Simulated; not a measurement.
# Bi2Ba2Hg2, r2SCAN: a self-consistent calculation at fixed positions

Program: an electronic-structure code (development build), plane waves with its own PAW datasets. The cell is a known structure type with other elements put in, at an estimated volume. It was generated, and needn't be a real material.

## Input

Lengths are in Å, energies in eV and positions fractional. Keys for the starting density, mixing and convergence are left out.

```yaml
crystal:
  lattice:
    - [2.504305, 4.33758, 0.0]
    - [-2.504305, 4.33758, 0.0]
    - [0.0, 0.0, 10.491542]
  atoms:
    - { symbol: Bi, position: [0.3333, 0.3334, 0.25] }
    - { symbol: Bi, position: [0.6666, 0.6667, 0.75] }
    - { symbol: Ba, position: [0.0, 0.0, 0.0] }
    - { symbol: Ba, position: [0.0, 0.0, 0.5] }
    - { symbol: Hg, position: [0.3333, 0.3334, 0.75] }
    - { symbol: Hg, position: [0.6666, 0.6667, 0.25] }
kpoints:
  mp_grid: { grid: [4, 4, 2], shift: [0.0, 0.0, 0.5] }
magnetization:
  spin_polarized: false
scf:
  occupations: { method: gaussian, width: 0.1675 }
  lower_state_search: "off"
hamiltonian:
  pseudopotentials: { kind: paw }
  xc: r2scan
basis:
  ecutwfc: 500
```

## Result

- Free energy: -64410.5729 eV per cell, -10735.0955 eV per atom (its zero depends on the PAW datasets)
- Energy extrapolated to zero smearing: -64410.5334 eV per cell
- Valence electrons: 90
- k-points at the start of the run: 7
- Spin: not polarised

Electrons near each atom are the smooth valence density's integral over a sphere (radii in Å: Bi 1.40, Ba 1.40, Hg 1.40). The spheres may overlap, only waves up to 11 Å⁻¹ are summed, and the values aren't ionic charges.

| Atom | Electrons |
|---|---|
| Bi 1 | 12.92 |
| Bi 2 | 12.92 |
| Ba 3 | 7.31 |
| Ba 4 | 7.31 |
| Hg 5 | 18.64 |
| Hg 6 | 18.64 |

Long-wave Fourier components of the smooth valence density, as its integral over the cell times exp(-iG·r), in electrons:

| h k l | d, Å | Re | Im |
|---|---|---|---|
| 0 0 2 | 5.246 | -44.7 | 0.00 |
| 0 1 0 | 4.338 | -15.5 | 0.01 |
| 1 0 0 | 4.338 | -15.5 | -0.01 |
| 1 1 0 | 4.338 | -15.4 | 0.00 |
| 0 1 1 | 4.008 | 8.52 | 0.00 |
| 0 1 -1 | 4.008 | -8.52 | 0.00 |
| 1 0 1 | 4.008 | 8.52 | 0.00 |
| 1 0 -1 | 4.008 | -8.52 | 0.00 |
| 1 1 1 | 4.008 | -8.52 | 0.00 |
| 1 1 -1 | 4.008 | 8.52 | 0.00 |
| 0 1 2 | 3.343 | 30.5 | -0.01 |
| 0 1 -2 | 3.343 | 30.5 | -0.01 |
| 1 0 2 | 3.343 | 30.5 | 0.01 |
| 1 0 -2 | 3.343 | 30.5 | 0.01 |

This state isn't known to be the ground state.
